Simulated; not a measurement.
# O4Al2Rb2, HSE06: a self-consistent calculation at fixed positions

Program: an electronic-structure code (development build), plane waves with its own PAW datasets. The cell matches entry 1541490 of the Crystallography Open Database, at 0.986 times its volume per atom.

## Input

Lengths are in Å, energies in eV and positions fractional. Keys for the starting density, mixing and convergence are left out.

```yaml
crystal:
  lattice:
    - [0.0, 3.937018, 3.937018]
    - [3.937018, 0.0, 3.937018]
    - [3.937018, 3.937018, 0.0]
  atoms:
    - { symbol: O, position: [0.125, 0.125, 0.125] }
    - { symbol: O, position: [0.625, 0.125, 0.125] }
    - { symbol: O, position: [0.125, 0.125, 0.625] }
    - { symbol: O, position: [0.125, 0.625, 0.125] }
    - { symbol: Al, position: [0.0, 0.0, 0.0] }
    - { symbol: Al, position: [0.25, 0.25, 0.25] }
    - { symbol: Rb, position: [0.5, 0.5, 0.5] }
    - { symbol: Rb, position: [0.75, 0.75, 0.75] }
kpoints:
  mp_grid: { grid: [2, 2, 2], shift: [0, 0, 0] }
magnetization:
  spin_polarized: false
scf:
  occupations: { method: cold, width: 0.1684 }
hamiltonian:
  pseudopotentials: { kind: paw }
  xc: hse06
basis:
  ecutwfc: 420
```

## Result

The hybrid ran on the mesh above. Its free energy and density were then corrected to a 4×4×4 mesh, by adding the change that a PBE run showed between the two meshes.

- Free energy: -9894.6504 eV per cell, -1236.8313 eV per atom (its zero depends on the PAW datasets)
- Valence electrons: 48
- k-points at the start of the run: 3
- Spin: not polarised

Electrons near each atom are the smooth valence density's integral over a sphere (radii in Å: O 0.95, Al 1.40, Rb 1.40). The spheres may overlap, only waves up to 11 Å⁻¹ are summed, and the values aren't ionic charges.

| Atom | Electrons |
|---|---|
| O 1 | 5.90 |
| O 2 | 5.90 |
| O 3 | 5.90 |
| O 4 | 5.90 |
| Al 5 | 5.25 |
| Al 6 | 5.25 |
| Rb 7 | 7.47 |
| Rb 8 | 7.47 |

Long-wave Fourier components of the smooth valence density, as its integral over the cell times exp(-iG·r), in electrons:

| h k l | d, Å | Re | Im |
|---|---|---|---|
| 0 0 1 | 4.546 | 3.06 | -3.06 |
| 0 1 0 | 4.546 | 3.06 | -3.06 |
| 1 0 0 | 4.546 | 3.06 | -3.06 |
| 1 1 1 | 4.546 | 3.06 | 3.06 |
| 0 1 -1 | 2.784 | 8.06 | 0.00 |
| 1 0 -1 | 2.784 | 8.06 | 0.00 |
| 1 1 2 | 2.784 | 8.06 | 0.00 |
| 1 2 1 | 2.784 | 8.06 | 0.00 |
| 1 -1 0 | 2.784 | 8.06 | 0.00 |
| 2 1 1 | 2.784 | 8.06 | 0.00 |
| 0 1 2 | 2.374 | -8.17 | -8.17 |
| 0 2 1 | 2.374 | -8.17 | -8.17 |
| 1 0 2 | 2.374 | -8.17 | -8.17 |
| 1 1 -1 | 2.374 | -8.17 | 8.17 |

This state isn't known to be the ground state.
